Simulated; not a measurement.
# MgCl2, HSE06: a self-consistent calculation at fixed positions

Program: an electronic-structure code (development build), plane waves with its own PAW datasets. The cell is a known structure type with other elements put in, then strained and with its atoms displaced. It was generated, and needn't be a real material.

## Input

Lengths are in Å, energies in eV and positions fractional. Keys for the starting density, mixing and convergence are left out.

```yaml
crystal:
  lattice:
    - [3.71711, 0.014748, -0.027416]
    - [-1.845783, 3.187914, 0.011338]
    - [-0.045561, -0.004547, 6.114971]
  atoms:
    - { symbol: Mg, position: [0.961743, 0.020383, 0.999481] }
    - { symbol: Cl, position: [0.311779, 0.621367, 0.24664] }
    - { symbol: Cl, position: [0.649524, 0.37453, 0.761741] }
kpoints:
  mp_grid: { grid: [4, 4, 2], shift: [0, 0, 0] }
magnetization:
  spin_polarized: false
scf:
  occupations: { method: cold, width: 0.07 }
hamiltonian:
  pseudopotentials: { kind: paw }
  xc: hse06
basis:
  ecutwfc: 420
```

## Result

The hybrid ran on the mesh above. Its free energy and density were then corrected to a 6×6×3 mesh, by adding the change that a PBE run showed between the two meshes.

- Free energy: -4090.0426 eV per cell, -1363.3475 eV per atom (its zero depends on the PAW datasets)
- Valence electrons: 24
- k-points at the start of the run: 20
- Spin: not polarised

Electrons near each atom are the smooth valence density's integral over a sphere (radii in Å: Mg 1.40, Cl 1.28). The spheres may overlap, only waves up to 11 Å⁻¹ are summed, and the values aren't ionic charges.

| Atom | Electrons |
|---|---|
| Mg 1 | 8.85 |
| Cl 2 | 6.25 |
| Cl 3 | 6.25 |

Long-wave Fourier components of the smooth valence density, as its integral over the cell times exp(-iG·r), in electrons:

| h k l | d, Å | Re | Im |
|---|---|---|---|
| 0 0 1 | 6.114 | 9.32 | 0.00 |
| 1 0 0 | 3.224 | 3.26 | 1.27 |
| 1 -1 0 | 3.202 | 4.72 | 2.39 |
| 0 1 0 | 3.195 | 1.61 | -1.00 |
| 0 0 2 | 3.057 | -0.07 | 0.43 |
| 1 0 -1 | 2.868 | 12.2 | 2.44 |
| 1 -1 -1 | 2.851 | 0.09 | 1.63 |
| 1 0 1 | 2.836 | 0.83 | 1.11 |
| 0 1 -1 | 2.833 | 1.99 | -1.11 |
| 0 1 1 | 2.830 | 11.0 | -0.91 |
| 1 -1 1 | 2.822 | 12.5 | 3.00 |
| 1 0 -2 | 2.234 | 8.30 | 1.83 |
| 1 -1 -2 | 2.225 | 6.22 | 2.27 |
| 0 1 -2 | 2.211 | 8.40 | -0.68 |

This state isn't known to be the ground state.
